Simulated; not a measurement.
# K3GaF6, PBE: a self-consistent calculation at fixed positions

Program: an electronic-structure code (development build), plane waves with its own PAW datasets. The cell is strained, with displaced atoms. It was generated, and needn't be a real material.

## Input

Lengths are in Å, energies in eV and positions fractional. Keys for the starting density, mixing and convergence are left out.

```yaml
crystal:
  lattice:
    - [0.217089, 4.350929, 4.285932]
    - [4.435328, 0.228482, 4.27454]
    - [4.460399, 4.364607, 0.203412]
  atoms:
    - { symbol: K, position: [0.249232, 0.275131, 0.215032] }
    - { symbol: K, position: [0.716661, 0.771389, 0.751929] }
    - { symbol: K, position: [0.009707, 0.010521, 0.002595] }
    - { symbol: Ga, position: [0.537976, 0.471145, 0.502697] }
    - { symbol: F, position: [0.720197, 0.276605, 0.293789] }
    - { symbol: F, position: [0.298656, 0.71908, 0.303748] }
    - { symbol: F, position: [0.234121, 0.723775, 0.70966] }
    - { symbol: F, position: [0.699011, 0.269088, 0.721941] }
    - { symbol: F, position: [0.2546, 0.330422, 0.719629] }
    - { symbol: F, position: [0.695532, 0.706894, 0.296055] }
kpoints:
  mp_grid: { grid: [4, 4, 4], shift: [0.0, 0.0, 0.5] }
magnetization:
  spin_polarized: false
scf:
  occupations: { method: fermi_dirac }
  lower_state_search: "off"
hamiltonian:
  pseudopotentials: { kind: paw }
  xc: pbe
basis:
  ecutwfc: 420
```

## Result

- Free energy: -13254.9063 eV per cell, -1325.4906 eV per atom (its zero depends on the PAW datasets)
- Energy extrapolated to zero smearing: -13254.9063 eV per cell
- Valence electrons: 82
- k-points at the start of the run: 32
- Spin: not polarised

Electrons near each atom are the smooth valence density's integral over a sphere (radii in Å: K 1.40, Ga 1.40, F 0.96). The spheres may overlap, only waves up to 11 Å⁻¹ are summed, and the values aren't ionic charges.

| Atom | Electrons |
|---|---|
| K 1 | 7.80 |
| K 2 | 7.80 |
| K 3 | 7.96 |
| Ga 4 | 15.48 |
| F 5 | 6.80 |
| F 6 | 6.76 |
| F 7 | 6.73 |
| F 8 | 6.88 |
| F 9 | 6.78 |
| F 10 | 6.85 |

Long-wave Fourier components of the smooth valence density, as its integral over the cell times exp(-iG·r), in electrons:

| h k l | d, Å | Re | Im |
|---|---|---|---|
| 1 1 1 | 5.160 | -18.5 | -0.65 |
| 0 0 1 | 4.838 | -12.1 | 0.71 |
| 1 0 0 | 4.827 | -11.8 | 1.30 |
| 0 1 0 | 4.804 | -12.9 | -1.74 |
| 0 1 1 | 4.331 | 17.3 | -0.80 |
| 1 0 1 | 4.235 | 18.1 | -1.99 |
| 1 1 0 | 4.172 | 18.2 | 1.02 |
| 1 1 2 | 3.114 | 17.9 | -0.64 |
| 1 2 1 | 3.071 | 17.3 | -1.12 |
| 2 1 1 | 3.048 | 15.8 | -0.38 |
| 1 -1 0 | 2.948 | 12.6 | 0.52 |
| 1 0 -1 | 2.942 | 14.1 | -4.86 |
| 0 1 -1 | 2.901 | 15.1 | -1.38 |
| 1 2 2 | 2.684 | -5.30 | 0.34 |

This state isn't known to be the ground state.
